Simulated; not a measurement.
# Hg2Se2ErNiSb, PBE: a self-consistent calculation at fixed positions

Program: an electronic-structure code (development build), plane waves with its own PAW datasets. The cell is a stack of two films. It was generated, and needn't be a real material.

## Input

Lengths are in Å, energies in eV and positions fractional. Keys for the starting density, mixing and convergence are left out.

```yaml
crystal:
  lattice:
    - [4.381572, -0.056255, -0.011959]
    - [2.239504, -3.778878, -0.013693]
    - [-0.031248, 0.023273, 11.609971]
  atoms:
    - { symbol: Hg, position: [0.895606, 0.696553, 0.093552] }
    - { symbol: Hg, position: [0.23123, 0.054985, 0.4005] }
    - { symbol: Se, position: [0.226528, 0.021689, 0.182693] }
    - { symbol: Se, position: [0.571819, 0.36327, 0.484876] }
    - { symbol: Er, position: [0.932743, 0.613086, 0.871071] }
    - { symbol: Ni, position: [0.589402, 0.247982, 0.782501] }
    - { symbol: Sb, position: [0.338429, 0.875042, 0.707599] }
kpoints:
  mp_grid: { grid: [5, 5, 2], shift: [0.5, 0.5, 0.5] }
magnetization:
  spin_polarized: true
scf:
  occupations: { method: fermi_dirac }
hamiltonian:
  pseudopotentials: { kind: paw }
  xc: pbe
basis:
  ecutwfc: 420
```

## Result

- Free energy: -62976.3971 eV per cell, -8996.6282 eV per atom (its zero depends on the PAW datasets)
- Energy extrapolated to zero smearing: -62976.2640 eV per cell
- Valence electrons: 127
- k-points at the start of the run: 25
- Spin: collinear
- Total spin moment of the cell: about 2.7 μB

Electrons near each atom are the smooth valence density's integral over a sphere (radii in Å: Hg 1.40, Se 1.40, Er 1.40, Ni 1.38, Sb 1.40). The spheres may overlap, only waves up to 11 Å⁻¹ are summed, and the values aren't ionic charges. The spin moments are the program's own, from other spheres that don't overlap.

| Atom | Electrons | Spin moment, μB |
|---|---|---|
| Hg 1 | 18.67 | 0.01 |
| Hg 2 | 18.62 | 0.00 |
| Se 3 | 15.00 | 0.01 |
| Se 4 | 14.90 | 0.00 |
| Er 5 | 20.10 | 2.60 |
| Ni 6 | 17.71 | 0.06 |
| Sb 7 | 13.16 | 0.01 |

Long-wave Fourier components of the smooth valence density, as its integral over the cell times exp(-iG·r), in electrons:

| h k l | d, Å | Re | Im |
|---|---|---|---|
| 0 0 1 | 11.610 | 5.70 | 8.86 |
| 0 0 2 | 5.805 | -10.4 | 11.8 |
| 0 0 3 | 3.870 | -36.0 | -37.5 |
| 1 1 0 | 3.826 | -9.72 | -6.42 |
| 0 1 0 | 3.750 | 8.14 | 0.95 |
| 1 0 0 | 3.741 | 0.73 | -6.47 |
| 1 1 -1 | 3.641 | -7.60 | 10.5 |
| 1 1 1 | 3.626 | -48.6 | 22.2 |
| 0 1 -1 | 3.572 | -14.3 | 42.8 |
| 0 1 1 | 3.564 | -10.0 | 8.74 |
| 1 0 -1 | 3.563 | 46.2 | 31.3 |
| 1 0 1 | 3.558 | 10.4 | 2.34 |
| 1 1 -2 | 3.204 | 1.26 | 10.8 |
| 1 1 2 | 3.185 | -7.13 | 3.90 |

This state isn't known to be the ground state. An open f shell has many self-consistent states, and a run often ends in a higher one.
